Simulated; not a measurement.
# Os2O6, r2SCAN: a self-consistent calculation at fixed positions

Program: an electronic-structure code (development build), plane waves with its own PAW datasets. The cell is a known structure type with other elements put in, at an estimated volume. It was generated, and needn't be a real material.

## Input

Lengths are in Å, energies in eV and positions fractional. Keys for the starting density, mixing and convergence are left out.

```yaml
crystal:
  lattice:
    - [2.37408622, -4.53350243, 0.0]
    - [0.0, 2.88837668, -4.22447712]
    - [3.14149323, 4.53350243, 0.0]
  atoms:
    - { symbol: Os, position: [0.105, 0.895, 0.315] }
    - { symbol: Os, position: [0.605, 0.395, 0.815] }
    - { symbol: O, position: [0.292, 0.0, 0.0] }
    - { symbol: O, position: [0.0, 0.292, 0.0] }
    - { symbol: O, position: [0.708, 0.708, 0.0] }
    - { symbol: O, position: [0.208, 0.5, 0.5] }
    - { symbol: O, position: [0.792, 0.792, 0.5] }
    - { symbol: O, position: [0.5, 0.208, 0.5] }
kpoints:
  mp_grid: { grid: [4, 4, 4], shift: [0.0, 0.0, 0.5] }
magnetization:
  spin_polarized: false
scf:
  occupations: { method: methfessel_paxton, width: 0.0126 }
  lower_state_search: "off"
hamiltonian:
  pseudopotentials: { kind: paw }
  xc: r2scan
basis:
  ecutwfc: 500
```

## Result

- Free energy: -26194.5127 eV per cell, -3274.3141 eV per atom (its zero depends on the PAW datasets)
- Energy extrapolated to zero smearing: -26194.5126 eV per cell
- Valence electrons: 68
- k-points at the start of the run: 10
- Spin: not polarised

Electrons near each atom are the smooth valence density's integral over a sphere (radii in Å: Os 1.40, O 0.95). The spheres may overlap, only waves up to 11 Å⁻¹ are summed, and the values aren't ionic charges.

| Atom | Electrons |
|---|---|
| Os 1 | 14.71 |
| Os 2 | 14.71 |
| O 3 | 5.53 |
| O 4 | 5.53 |
| O 5 | 5.53 |
| O 6 | 5.53 |
| O 7 | 5.53 |
| O 8 | 5.53 |

Long-wave Fourier components of the smooth valence density, as its integral over the cell times exp(-iG·r), in electrons:

| h k l | d, Å | Re | Im |
|---|---|---|---|
| 0 1 1 | 3.742 | 9.89 | -20.3 |
| 1 0 -1 | 3.742 | 9.89 | 20.3 |
| 1 -1 0 | 3.742 | 9.89 | -20.3 |
| 0 1 -1 | 2.743 | -10.1 | 7.68 |
| 1 0 1 | 2.743 | -10.1 | -7.68 |
| 1 -1 -2 | 2.743 | -10.1 | 7.68 |
| 1 1 0 | 2.559 | 4.01 | 0.00 |
| 1 -2 -1 | 2.559 | 4.01 | 0.00 |
| 2 -1 -1 | 2.559 | 4.01 | 0.00 |
| 0 0 2 | 2.329 | 12.4 | 9.57 |
| 2 -1 -2 | 2.243 | 0.00 | 16.6 |
| 1 1 1 | 2.243 | 0.00 | -16.6 |
| 1 1 -1 | 2.243 | 0.00 | -16.6 |
| 1 -2 0 | 2.243 | 0.00 | -16.6 |

This state isn't known to be the ground state.
